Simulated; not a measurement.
# Sr, PBE: a self-consistent calculation at fixed positions

Program: an electronic-structure code (development build), plane waves with its own PAW datasets. The cell is a known structure type with other elements put in, at an estimated volume. It was generated, and needn't be a real material.

## Input

Lengths are in Å, energies in eV and positions fractional. Keys for the starting density, mixing and convergence are left out.

```yaml
crystal:
  lattice:
    - [-2.068822, 2.068822, 2.068822]
    - [2.068822, -2.068822, 2.068822]
    - [2.068822, 2.068822, -2.068822]
  atoms:
    - { symbol: Sr, position: [0.0, 0.0, 0.0] }
kpoints:
  mp_grid: { grid: [6, 6, 6], shift: [0.5, 0.5, 0.5] }
magnetization:
  spin_polarized: false
scf:
  occupations: { method: fermi_dirac, width: 0.0312 }
  lower_state_search: "off"
hamiltonian:
  pseudopotentials: { kind: paw }
  xc: pbe
basis:
  ecutwfc: 420
```

## Result

- Free energy: -3543.7827 eV per cell, -3543.7827 eV per atom (its zero depends on the PAW datasets)
- Energy extrapolated to zero smearing: -3543.7798 eV per cell
- Valence electrons: 10
- k-points at the start of the run: 14
- Spin: not polarised

Electrons near each atom are the smooth valence density's integral over a sphere (radii in Å: Sr 1.40). The spheres may overlap, only waves up to 11 Å⁻¹ are summed, and the values aren't ionic charges.

| Atom | Electrons |
|---|---|
| Sr 1 | 8.13 |

Long-wave Fourier components of the smooth valence density, as its integral over the cell times exp(-iG·r), in electrons:

| h k l | d, Å | Re | Im |
|---|---|---|---|
| 0 1 -1 | 2.926 | 4.44 | 0.00 |
| 0 0 1 | 2.926 | 4.44 | 0.00 |
| 0 1 0 | 2.926 | 4.44 | 0.00 |
| 1 0 0 | 2.926 | 4.44 | 0.00 |
| 1 -1 0 | 2.926 | 4.44 | 0.00 |
| 1 0 -1 | 2.926 | 4.44 | 0.00 |
| 1 1 -1 | 2.069 | 2.58 | 0.00 |
| 1 -1 1 | 2.069 | 2.58 | 0.00 |
| 1 -1 -1 | 2.069 | 2.58 | 0.00 |
| 0 1 -2 | 1.689 | 1.36 | 0.00 |
| 0 2 -1 | 1.689 | 1.36 | 0.00 |
| 1 0 1 | 1.689 | 1.36 | 0.00 |
| 1 1 0 | 1.689 | 1.36 | 0.00 |
| 0 1 1 | 1.689 | 1.36 | 0.00 |

This state isn't known to be the ground state.
